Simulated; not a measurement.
# Pd8, PBE: a self-consistent calculation at fixed positions

Program: an electronic-structure code (development build), plane waves with its own PAW datasets. The cell is disordered. It was generated, and needn't be a real material.

## Input

Lengths are in Å, energies in eV and positions fractional. Keys for the starting density, mixing and convergence are left out.

```yaml
crystal:
  lattice:
    - [5.280754, -0.203832, 0.069227]
    - [-1.943064, 5.255851, 0.402771]
    - [0.879274, 0.007727, 4.416867]
  atoms:
    - { symbol: Pd, position: [0.688289, 0.156384, 0.793688] }
    - { symbol: Pd, position: [0.912649, 0.240543, 0.238802] }
    - { symbol: Pd, position: [0.720886, 0.592325, 0.940663] }
    - { symbol: Pd, position: [0.389268, 0.126129, 0.326294] }
    - { symbol: Pd, position: [0.165893, 0.98551, 0.880272] }
    - { symbol: Pd, position: [0.297782, 0.680654, 0.164991] }
    - { symbol: Pd, position: [0.207206, 0.434045, 0.670006] }
    - { symbol: Pd, position: [0.882514, 0.780101, 0.400867] }
kpoints:
  mp_grid: { grid: [4, 4, 4], shift: [0.0, 0.0, 0.5] }
magnetization:
  spin_polarized: false
scf:
  occupations: { method: fermi_dirac }
  lower_state_search: "off"
hamiltonian:
  pseudopotentials: { kind: paw }
  xc: pbe
basis:
  ecutwfc: 420
```

## Result

- Free energy: -55778.8599 eV per cell, -6972.3575 eV per atom (its zero depends on the PAW datasets)
- Energy extrapolated to zero smearing: -55778.6672 eV per cell
- Valence electrons: 144
- k-points at the start of the run: 32
- Spin: not polarised

Electrons near each atom are the smooth valence density's integral over a sphere (radii in Å: Pd 1.40). The spheres may overlap, only waves up to 11 Å⁻¹ are summed, and the values aren't ionic charges.

| Atom | Electrons |
|---|---|
| Pd 1 | 17.60 |
| Pd 2 | 17.59 |
| Pd 3 | 17.51 |
| Pd 4 | 17.61 |
| Pd 5 | 17.70 |
| Pd 6 | 17.61 |
| Pd 7 | 17.41 |
| Pd 8 | 17.51 |

Long-wave Fourier components of the smooth valence density, as its integral over the cell times exp(-iG·r), in electrons:

| h k l | d, Å | Re | Im |
|---|---|---|---|
| 0 1 0 | 5.173 | 5.01 | -6.42 |
| 1 0 0 | 4.760 | 11.1 | -4.78 |
| 1 -1 0 | 4.480 | -3.13 | -7.05 |
| 0 0 1 | 4.386 | 10.9 | -6.41 |
| 1 0 1 | 3.666 | -8.78 | 1.33 |
| 0 1 1 | 3.509 | 6.10 | 1.87 |
| 1 -1 1 | 3.367 | -4.50 | 0.40 |
| 0 1 -1 | 3.203 | -9.35 | 9.63 |
| 1 1 0 | 2.972 | 1.93 | 1.51 |
| 1 -1 -1 | 2.944 | -5.12 | -9.64 |
| 1 0 -1 | 2.913 | -0.89 | 5.72 |
| 1 -2 0 | 2.771 | -17.9 | -42.9 |
| 1 1 1 | 2.718 | 13.3 | -24.7 |
| 0 2 0 | 2.586 | -9.24 | -24.7 |

This state isn't known to be the ground state.
